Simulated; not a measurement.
# Sr2Ir4, r2SCAN: a self-consistent calculation at fixed positions

Program: an electronic-structure code (development build), plane waves with its own PAW datasets. The cell matches entry 1523825 of the Crystallography Open Database, at 0.988 times its volume per atom.

## Input

Lengths are in Å, energies in eV and positions fractional. Keys for the starting density, mixing and convergence are left out.

```yaml
crystal:
  lattice:
    - [0.0, 3.90912556, 3.90912556]
    - [3.90912556, 0.0, 3.90912556]
    - [3.90912556, 3.90912556, 0.0]
  atoms:
    - { symbol: Sr, position: [0.0, 0.0, 0.0] }
    - { symbol: Sr, position: [0.25, 0.25, 0.25] }
    - { symbol: Ir, position: [0.625, 0.625, 0.625] }
    - { symbol: Ir, position: [0.125, 0.625, 0.625] }
    - { symbol: Ir, position: [0.625, 0.625, 0.125] }
    - { symbol: Ir, position: [0.625, 0.125, 0.625] }
kpoints:
  mp_grid: { grid: [4, 4, 4], shift: [0.0, 0.0, 0.0] }
magnetization:
  spin_polarized: false
scf:
  occupations: { method: fermi_dirac, width: 0.0182 }
  lower_state_search: "off"
hamiltonian:
  pseudopotentials: { kind: paw }
  xc: r2scan
basis:
  ecutwfc: 500
```

## Result

- Free energy: -54906.9007 eV per cell, -9151.1501 eV per atom (its zero depends on the PAW datasets)
- Energy extrapolated to zero smearing: -54906.8958 eV per cell
- Valence electrons: 88
- k-points at the start of the run: 8
- Spin: not polarised

Electrons near each atom are the smooth valence density's integral over a sphere (radii in Å: Sr 1.40, Ir 1.40). The spheres may overlap, only waves up to 11 Å⁻¹ are summed, and the values aren't ionic charges.

| Atom | Electrons |
|---|---|
| Sr 1 | 8.17 |
| Sr 2 | 8.17 |
| Ir 3 | 15.94 |
| Ir 4 | 15.94 |
| Ir 5 | 15.94 |
| Ir 6 | 15.94 |

Long-wave Fourier components of the smooth valence density, as its integral over the cell times exp(-iG·r), in electrons:

| h k l | d, Å | Re | Im |
|---|---|---|---|
| 1 1 1 | 4.514 | -12.0 | -12.0 |
| 0 1 0 | 4.514 | -12.0 | 12.0 |
| 1 0 0 | 4.514 | -12.0 | 12.0 |
| 0 0 1 | 4.514 | -12.0 | 12.0 |
| 1 1 2 | 2.764 | 8.11 | 0.00 |
| 1 2 1 | 2.764 | 8.11 | 0.00 |
| 1 -1 0 | 2.764 | 8.11 | 0.00 |
| 2 1 1 | 2.764 | 8.11 | 0.00 |
| 0 1 -1 | 2.764 | 8.11 | 0.00 |
| 1 0 -1 | 2.764 | 8.11 | 0.00 |
| 0 1 2 | 2.357 | 13.9 | 13.9 |
| 0 2 1 | 2.357 | 13.9 | 13.9 |
| 1 0 2 | 2.357 | 13.9 | 13.9 |
| 1 2 0 | 2.357 | 13.9 | 13.9 |

This state isn't known to be the ground state.
